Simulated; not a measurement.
# O2Na5CuSeAg, PBE: a self-consistent calculation at fixed positions

Program: an electronic-structure code (development build), plane waves with its own PAW datasets. The cell is a crystal's, with a point defect. It was generated, and needn't be a real material.

## Input

Lengths are in Å, energies in eV and positions fractional. Keys for the starting density, mixing and convergence are left out.

```yaml
crystal:
  lattice:
    - [4.721589, 0.009434, 0.002756]
    - [0.009434, 4.767926, -0.02527]
    - [0.004962, -0.045496, 8.543319]
  atoms:
    - { symbol: O, position: [0.000367, 0.974223, 0.205634] }
    - { symbol: O, position: [0.059499, 0.052067, 0.807978] }
    - { symbol: Na, position: [0.494352, 0.967279, 0.266758] }
    - { symbol: Na, position: [0.988616, 0.496777, 0.237964] }
    - { symbol: Na, position: [0.535609, 0.06006, 0.716798] }
    - { symbol: Na, position: [0.987402, 0.566423, 0.740913] }
    - { symbol: Cu, position: [0.011552, 0.991327, 0.992089] }
    - { symbol: Na, position: [0.024834, 0.988718, 0.496951] }
    - { symbol: Se, position: [0.493383, 0.448006, 0.498308] }
    - { symbol: Ag, position: [0.522184, 0.421266, 0.99721] }
  symmetry: { detect: false, time_reversal: true }
kpoints:
  mp_grid: { grid: [4, 4, 2], shift: [0.0, 0.5, 0.0] }
magnetization:
  spin_polarized: true
scf:
  occupations: { method: fermi_dirac, width: 0.0412 }
  lower_state_search: "off"
hamiltonian:
  pseudopotentials: { kind: paw }
  xc: pbe
basis:
  ecutwfc: 420
```

## Result

- Free energy: -28254.3809 eV per cell, -2825.4381 eV per atom (its zero depends on the PAW datasets)
- Energy extrapolated to zero smearing: -28254.3703 eV per cell
- Valence electrons: 111
- k-points at the start of the run: 16
- Spin: collinear, with every site's spin moment under 0.01 μB

Electrons near each atom are the smooth valence density's integral over a sphere (radii in Å: O 0.95, Na 1.40, Cu 1.40, Se 1.40, Ag 1.40). The spheres may overlap, only waves up to 11 Å⁻¹ are summed, and the values aren't ionic charges.

| Atom | Electrons |
|---|---|
| O 1 | 5.61 |
| O 2 | 5.74 |
| Na 3 | 8.33 |
| Na 4 | 8.35 |
| Na 5 | 8.37 |
| Na 6 | 8.29 |
| Cu 7 | 19.69 |
| Na 8 | 8.23 |
| Se 9 | 14.99 |
| Ag 10 | 17.91 |

Long-wave Fourier components of the smooth valence density, as its integral over the cell times exp(-iG·r), in electrons:

| h k l | d, Å | Re | Im |
|---|---|---|---|
| 0 0 1 | 8.543 | 13.8 | 0.56 |
| 0 1 0 | 4.768 | 8.08 | -9.74 |
| 1 0 0 | 4.722 | 5.73 | -0.20 |
| 0 0 2 | 4.271 | 14.6 | 0.02 |
| 0 1 -1 | 4.182 | 5.16 | -3.07 |
| 0 1 1 | 4.144 | 12.2 | -2.43 |
| 1 0 1 | 4.135 | 12.4 | 1.95 |
| 1 0 -1 | 4.130 | 12.6 | 1.36 |
| 1 1 0 | 3.361 | 28.4 | 9.68 |
| 1 -1 0 | 3.348 | 26.8 | -19.4 |
| 0 1 -2 | 3.198 | -8.22 | -12.0 |
| 1 0 2 | 3.170 | -9.02 | -0.66 |
| 1 0 -2 | 3.166 | -13.0 | -2.52 |
| 0 1 2 | 3.165 | -7.00 | -7.56 |

This state isn't known to be the ground state.
